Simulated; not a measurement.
# Nd2Ge6Cr2, PBE: a self-consistent calculation at fixed positions

Program: an electronic-structure code (development build), plane waves with its own PAW datasets. The cell matches entry 4001998 of the Crystallography Open Database, at 0.997 times its volume per atom.

## Input

Lengths are in Å, energies in eV and positions fractional. Keys for the starting density, mixing and convergence are left out.

```yaml
crystal:
  lattice:
    - [6.119739, 0.0, 0.0]
    - [-3.059869, 5.299851, 0.0]
    - [0.0, 0.0, 5.685212]
  atoms:
    - { symbol: Nd, position: [0.3333, 0.6667, 0.75] }
    - { symbol: Nd, position: [0.6666, 0.3333, 0.25] }
    - { symbol: Ge, position: [0.19322, 0.3864, 0.25] }
    - { symbol: Ge, position: [0.80682, 0.19322, 0.75] }
    - { symbol: Ge, position: [0.6136, 0.80682, 0.25] }
    - { symbol: Ge, position: [0.80678, 0.6136, 0.75] }
    - { symbol: Ge, position: [0.19318, 0.80678, 0.25] }
    - { symbol: Ge, position: [0.3864, 0.19318, 0.75] }
    - { symbol: Cr, position: [0.0, 0.0, 0.0] }
    - { symbol: Cr, position: [0.0, 0.0, 0.5] }
kpoints:
  mp_grid: { grid: [4, 4, 3], shift: [0.0, 0.0, 0.5] }
magnetization:
  spin_polarized: false
scf:
  occupations: { method: fermi_dirac }
  lower_state_search: "off"
hamiltonian:
  pseudopotentials: { kind: paw }
  xc: pbe
basis:
  ecutwfc: 420
```

## Result

- Free energy: -47188.5667 eV per cell, -4718.8567 eV per atom (its zero depends on the PAW datasets)
- Energy extrapolated to zero smearing: -47187.9497 eV per cell
- Valence electrons: 140
- k-points at the start of the run: 20
- Spin: not polarised

Electrons near each atom are the smooth valence density's integral over a sphere (radii in Å: Nd 1.40, Ge 1.40, Cr 1.40). The spheres may overlap, only waves up to 11 Å⁻¹ are summed, and the values aren't ionic charges.

| Atom | Electrons |
|---|---|
| Nd 1 | 11.58 |
| Nd 2 | 11.58 |
| Ge 3 | 13.14 |
| Ge 4 | 13.14 |
| Ge 5 | 13.14 |
| Ge 6 | 13.14 |
| Ge 7 | 13.14 |
| Ge 8 | 13.14 |
| Cr 9 | 13.60 |
| Cr 10 | 13.60 |

Long-wave Fourier components of the smooth valence density, as its integral over the cell times exp(-iG·r), in electrons:

| h k l | d, Å | Re | Im |
|---|---|---|---|
| 0 1 0 | 5.300 | 12.3 | 0.00 |
| 1 0 0 | 5.300 | 12.3 | 0.00 |
| 1 -1 0 | 5.300 | 12.3 | 0.00 |
| 0 1 1 | 3.877 | 11.9 | 0.00 |
| 0 1 -1 | 3.877 | -11.9 | 0.00 |
| 1 0 1 | 3.877 | -11.9 | 0.00 |
| 1 0 -1 | 3.877 | 11.9 | 0.00 |
| 1 -1 1 | 3.877 | 11.9 | 0.00 |
| 1 -1 -1 | 3.877 | -11.9 | 0.00 |
| 1 1 0 | 3.060 | 17.5 | 0.00 |
| 1 -2 0 | 3.060 | 17.5 | 0.00 |
| 2 -1 0 | 3.060 | 17.5 | 0.01 |
| 0 0 2 | 2.843 | -50.1 | 0.00 |
| 0 2 0 | 2.650 | -12.8 | 0.00 |

This state isn't known to be the ground state.
